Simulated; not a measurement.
# In2Cs4Cl12Na2, a composed functional: a self-consistent calculation at fixed positions

Program: an electronic-structure code (development build), plane waves with its own PAW datasets. The cell is disordered. It was generated, and needn't be a real material.

## Input

Lengths are in Å, energies in eV and positions fractional. Keys for the starting density, mixing and convergence are left out.

```yaml
crystal:
  lattice:
    - [7.931275, -1.709393, -1.103192]
    - [-0.896312, 8.118006, 0.054947]
    - [0.526514, 0.045988, 9.540488]
  atoms:
    - { symbol: In, position: [0.70905, 0.506999, 0.372813] }
    - { symbol: In, position: [0.924585, 0.563592, 0.645342] }
    - { symbol: Cs, position: [0.738283, 0.909161, 0.663573] }
    - { symbol: Cs, position: [0.704685, 0.031554, 0.095479] }
    - { symbol: Cs, position: [0.323297, 0.44785, 0.566954] }
    - { symbol: Cs, position: [0.20695, 0.041351, 0.93361] }
    - { symbol: Cl, position: [0.88381, 0.664419, 0.909474] }
    - { symbol: Cl, position: [0.049136, 0.557822, 0.332276] }
    - { symbol: Cl, position: [0.188264, 0.38291, 0.126266] }
    - { symbol: Cl, position: [0.421455, 0.086278, 0.640262] }
    - { symbol: Cl, position: [0.998597, 0.300459, 0.780797] }
    - { symbol: Cl, position: [0.055737, 0.191028, 0.31802] }
    - { symbol: Cl, position: [0.383795, 0.147973, 0.347192] }
    - { symbol: Cl, position: [0.890944, 0.464425, 0.102139] }
    - { symbol: Cl, position: [0.177167, 0.597214, 0.858283] }
    - { symbol: Cl, position: [0.497983, 0.334075, 0.150903] }
    - { symbol: Cl, position: [0.689476, 0.288269, 0.764589] }
    - { symbol: Cl, position: [0.86885, 0.276492, 0.478686] }
    - { symbol: Na, position: [0.116466, 0.885818, 0.472118] }
    - { symbol: Na, position: [0.519815, 0.583094, 0.9357] }
kpoints:
  mp_grid: { grid: [3, 3, 2], shift: [0.5, 0.0, 0.5] }
magnetization:
  spin_polarized: false
scf:
  occupations: { method: fermi_dirac, width: 0.0133 }
  lower_state_search: "off"
hamiltonian:
  pseudopotentials: { kind: paw }
  xc: { exchange: { slater: 0.73, pbe: 0.27 }, correlation: pbesol }
basis:
  ecutwfc: 420
```

## Result

- Free energy: -48447.6321 eV per cell, -2422.3816 eV per atom (its zero depends on the PAW datasets)
- Energy extrapolated to zero smearing: -48447.6273 eV per cell
- Valence electrons: 164
- k-points at the start of the run: 9
- Spin: not polarised

Electrons near each atom are the smooth valence density's integral over a sphere (radii in Å: In 1.40, Cs 1.40, Cl 1.28, Na 1.40). The spheres may overlap, only waves up to 11 Å⁻¹ are summed, and the values aren't ionic charges.

| Atom | Electrons |
|---|---|
| In 1 | 11.34 |
| In 2 | 11.40 |
| Cs 3 | 6.68 |
| Cs 4 | 6.65 |
| Cs 5 | 6.67 |
| Cs 6 | 6.67 |
| Cl 7 | 6.18 |
| Cl 8 | 6.18 |
| Cl 9 | 6.08 |
| Cl 10 | 6.13 |
| Cl 11 | 6.22 |
| Cl 12 | 6.12 |
| Cl 13 | 6.12 |
| Cl 14 | 6.09 |
| Cl 15 | 6.19 |
| Cl 16 | 6.15 |
| Cl 17 | 6.14 |
| Cl 18 | 6.18 |
| Na 19 | 8.22 |
| Na 20 | 8.18 |

Long-wave Fourier components of the smooth valence density, as its integral over the cell times exp(-iG·r), in electrons:

| h k l | d, Å | Re | Im |
|---|---|---|---|
| 0 0 1 | 9.521 | -9.24 | 6.28 |
| 0 1 0 | 7.751 | -31.5 | -19.8 |
| 1 0 0 | 7.744 | 20.1 | 8.43 |
| 1 -1 0 | 6.621 | -8.23 | -20.4 |
| 1 0 -1 | 6.274 | -5.29 | -5.29 |
| 0 1 -1 | 6.075 | 10.7 | 1.10 |
| 0 1 1 | 5.948 | -16.1 | 4.36 |
| 1 0 1 | 5.773 | -13.2 | 1.46 |
| 1 -1 -1 | 5.579 | 10.5 | 22.7 |
| 1 -1 1 | 5.303 | 2.15 | 5.03 |
| 1 1 0 | 4.777 | -14.6 | -4.92 |
| 0 0 2 | 4.760 | 3.27 | 5.91 |
| 1 1 -1 | 4.386 | 5.56 | 6.65 |
| 1 0 -2 | 4.218 | -8.48 | -12.0 |

This state isn't known to be the ground state.
